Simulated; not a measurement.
# Ru2Sb4, a composed functional: a self-consistent calculation at fixed positions

Program: an electronic-structure code (development build), plane waves with its own PAW datasets. The cell matches entry 9009915 of the Crystallography Open Database, at 1.013 times its volume per atom.

## Input

Lengths are in Å, energies in eV and positions fractional. Keys for the starting density, mixing and convergence are left out.

```yaml
crystal:
  lattice:
    - [5.97655, 0.0, 0.0]
    - [0.0, 6.702505, 0.0]
    - [0.0, 0.0, 3.192434]
  atoms:
    - { symbol: Ru, position: [0.0, 0.0, 0.0] }
    - { symbol: Ru, position: [0.5, 0.5, 0.5] }
    - { symbol: Sb, position: [0.1812, 0.359, 0.0] }
    - { symbol: Sb, position: [0.8188, 0.641, 0.0] }
    - { symbol: Sb, position: [0.6812, 0.141, 0.5] }
    - { symbol: Sb, position: [0.3188, 0.859, 0.5] }
kpoints:
  mp_grid: { grid: [3, 3, 6], shift: [0.5, 0.5, 0.0] }
magnetization:
  spin_polarized: false
scf:
  occupations: { method: cold, width: 0.168 }
  lower_state_search: "off"
hamiltonian:
  pseudopotentials: { kind: paw }
  xc: { exchange: r2scan, correlation: pbe }
basis:
  ecutwfc: 500
```

## Result

- Free energy: -37777.0149 eV per cell, -6296.1692 eV per atom (its zero depends on the PAW datasets)
- Energy extrapolated to zero smearing: -37777.0149 eV per cell
- Valence electrons: 92
- k-points at the start of the run: 16
- Spin: not polarised

Electrons near each atom are the smooth valence density's integral over a sphere (radii in Å: Ru 1.40, Sb 1.40). The spheres may overlap, only waves up to 11 Å⁻¹ are summed, and the values aren't ionic charges.

| Atom | Electrons |
|---|---|
| Ru 1 | 15.31 |
| Ru 2 | 15.31 |
| Sb 3 | 13.22 |
| Sb 4 | 13.22 |
| Sb 5 | 13.22 |
| Sb 6 | 13.22 |

Long-wave Fourier components of the smooth valence density, as its integral over the cell times exp(-iG·r), in electrons:

| h k l | d, Å | Re | Im |
|---|---|---|---|
| 1 1 0 | 4.461 | 13.1 | 0.00 |
| 1 -1 0 | 4.461 | 13.1 | 0.00 |
| 0 2 0 | 3.351 | 13.5 | 0.00 |
| 2 0 0 | 2.988 | -3.65 | 0.00 |
| 1 2 0 | 2.923 | 30.7 | 0.00 |
| 1 -2 0 | 2.923 | -30.7 | 0.00 |
| 0 1 1 | 2.882 | -3.02 | 0.00 |
| 0 1 -1 | 2.882 | -3.02 | 0.00 |
| 1 0 1 | 2.816 | 32.5 | 0.00 |
| 1 0 -1 | 2.816 | 32.5 | 0.00 |
| 2 1 0 | 2.729 | -19.2 | 0.00 |
| 2 -1 0 | 2.729 | 19.2 | 0.00 |
| 1 1 1 | 2.596 | -21.9 | 0.00 |
| 1 1 -1 | 2.596 | -21.9 | 0.00 |

This state isn't known to be the ground state.
